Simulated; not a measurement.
# Cs4In6, PBE: a self-consistent calculation at fixed positions

Program: an electronic-structure code (development build), plane waves with its own PAW datasets. The cell matches entry 1525490 of the Crystallography Open Database, at 0.971 times its volume per atom.

## Input

Lengths are in Å, energies in eV and positions fractional. Keys for the starting density, mixing and convergence are left out.

```yaml
crystal:
  lattice:
    - [0.0, 6.842212, 0.0]
    - [6.842212, 0.0, 0.0]
    - [3.421106, 3.421106, -8.175007]
  atoms:
    - { symbol: Cs, position: [0.25, 0.75, 0.5] }
    - { symbol: In, position: [0.9941, 0.2891, 0.0118] }
    - { symbol: In, position: [0.7109, 0.0059, 0.9882] }
    - { symbol: In, position: [0.9941, 0.6991, 0.0118] }
    - { symbol: In, position: [0.3009, 0.0059, 0.9882] }
    - { symbol: In, position: [0.1398, 0.1398, 0.7204] }
    - { symbol: In, position: [0.8602, 0.8602, 0.2796] }
    - { symbol: Cs, position: [0.388, 0.388, 0.224] }
    - { symbol: Cs, position: [0.612, 0.612, 0.776] }
    - { symbol: Cs, position: [0.75, 0.25, 0.5] }
kpoints:
  mp_grid: { grid: [3, 3, 3], shift: [0.0, 0.0, 0.5] }
magnetization:
  spin_polarized: false
scf:
  occupations: { method: fermi_dirac, width: 0.0219 }
  lower_state_search: "off"
hamiltonian:
  pseudopotentials: { kind: paw }
  xc: pbe
basis:
  ecutwfc: 420
```

## Result

- Free energy: -56271.6653 eV per cell, -5627.1665 eV per atom (its zero depends on the PAW datasets)
- Energy extrapolated to zero smearing: -56271.6653 eV per cell
- Valence electrons: 114
- k-points at the start of the run: 6
- Spin: not polarised

Electrons near each atom are the smooth valence density's integral over a sphere (radii in Å: Cs 1.40, In 1.40). The spheres may overlap, only waves up to 11 Å⁻¹ are summed, and the values aren't ionic charges.

| Atom | Electrons |
|---|---|
| Cs 1 | 6.69 |
| In 2 | 11.53 |
| In 3 | 11.53 |
| In 4 | 11.53 |
| In 5 | 11.53 |
| In 6 | 11.46 |
| In 7 | 11.46 |
| Cs 8 | 6.70 |
| Cs 9 | 6.70 |
| Cs 10 | 6.69 |

Long-wave Fourier components of the smooth valence density, as the integral over the cell of the density times exp(-iG·r), in electrons:

| h k l | d, Å | Re | Im |
|---|---|---|---|
| 0 0 1 | 8.175 | 30.7 | 0.00 |
| 0 1 0 | 6.312 | 20.5 | -1.09 |
| 0 1 1 | 6.312 | 20.5 | 1.09 |
| 1 0 0 | 6.312 | 20.5 | 1.09 |
| 1 0 1 | 6.312 | 20.5 | -1.09 |
| 1 1 1 | 4.838 | 9.16 | 0.00 |
| 1 -1 0 | 4.838 | 9.16 | 0.00 |
| 0 1 2 | 4.263 | 1.83 | 2.75 |
| 0 1 -1 | 4.263 | 1.83 | -2.75 |
| 1 0 2 | 4.263 | 1.83 | -2.75 |
| 1 0 -1 | 4.263 | 1.83 | 2.75 |
| 1 1 0 | 4.164 | -3.12 | 0.00 |
| 1 1 2 | 4.164 | -3.12 | 0.00 |
| 1 -1 1 | 4.164 | -3.12 | 0.00 |

This state isn't known to be the ground state.
